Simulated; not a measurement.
# AsSiO4, r2SCAN: a self-consistent calculation at fixed positions

Program: an electronic-structure code (development build), plane waves with its own PAW datasets. The cell is a crystal's, with a point defect. It was generated, and needn't be a real material.

## Input

Lengths are in Å, energies in eV and positions fractional. Keys for the starting density, mixing and convergence are left out.

```yaml
crystal:
  lattice:
    - [0.048949, 4.653879, 0.001719]
    - [4.662021, 0.048949, -0.007336]
    - [2.361077, 2.350104, -3.446695]
  atoms:
    - { symbol: As, position: [0.017264, 0.01129, 0.997493] }
    - { symbol: Si, position: [0.742674, 0.260488, 0.525992] }
    - { symbol: O, position: [0.387963, 0.304279, 0.730787] }
    - { symbol: O, position: [0.720265, 0.110943, 0.267439] }
    - { symbol: O, position: [0.891438, 0.982477, 0.697042] }
    - { symbol: O, position: [0.022759, 0.6095, 0.249461] }
kpoints:
  mp_grid: { grid: [5, 5, 5], shift: [0.5, 0.0, 0.5] }
magnetization:
  spin_polarized: false
scf:
  occupations: { method: fermi_dirac }
  lower_state_search: "off"
hamiltonian:
  pseudopotentials: { kind: paw }
  xc: r2scan
basis:
  ecutwfc: 500
```

## Result

- Free energy: -7775.1834 eV per cell, -1295.8639 eV per atom (its zero depends on the PAW datasets)
- Energy extrapolated to zero smearing: -7775.1487 eV per cell
- Valence electrons: 43
- k-points at the start of the run: 63
- Spin: not polarised

Electrons near each atom are the smooth valence density's integral over a sphere (radii in Å: As 1.40, Si 1.40, O 0.95). The spheres may overlap, only waves up to 11 Å⁻¹ are summed, and the values aren't ionic charges.

| Atom | Electrons |
|---|---|
| As 1 | 17.11 |
| Si 2 | 8.43 |
| O 3 | 6.13 |
| O 4 | 6.01 |
| O 5 | 5.97 |
| O 6 | 6.11 |

Long-wave Fourier components of the smooth valence density, as its integral over the cell times exp(-iG·r), in electrons:

| h k l | d, Å | Re | Im |
|---|---|---|---|
| 0 1 1 | 3.866 | 13.8 | 4.88 |
| 1 0 0 | 3.857 | 15.2 | 4.58 |
| 0 1 0 | 3.855 | 14.4 | -6.62 |
| 1 0 1 | 3.854 | 14.7 | -7.91 |
| 0 0 1 | 3.444 | 6.61 | 0.18 |
| 1 1 1 | 3.328 | 8.00 | -1.10 |
| 1 -1 0 | 3.259 | 9.55 | 0.30 |
| 1 1 2 | 2.395 | 10.6 | -14.0 |
| 1 1 0 | 2.391 | 9.25 | 10.9 |
| 1 -1 -1 | 2.370 | 7.23 | -13.5 |
| 1 -1 1 | 2.364 | 7.96 | 11.5 |
| 0 2 1 | 2.331 | -2.65 | -2.12 |
| 2 0 1 | 2.327 | -0.86 | -1.98 |
| 0 1 2 | 2.062 | 5.82 | 1.11 |

This state isn't known to be the ground state.
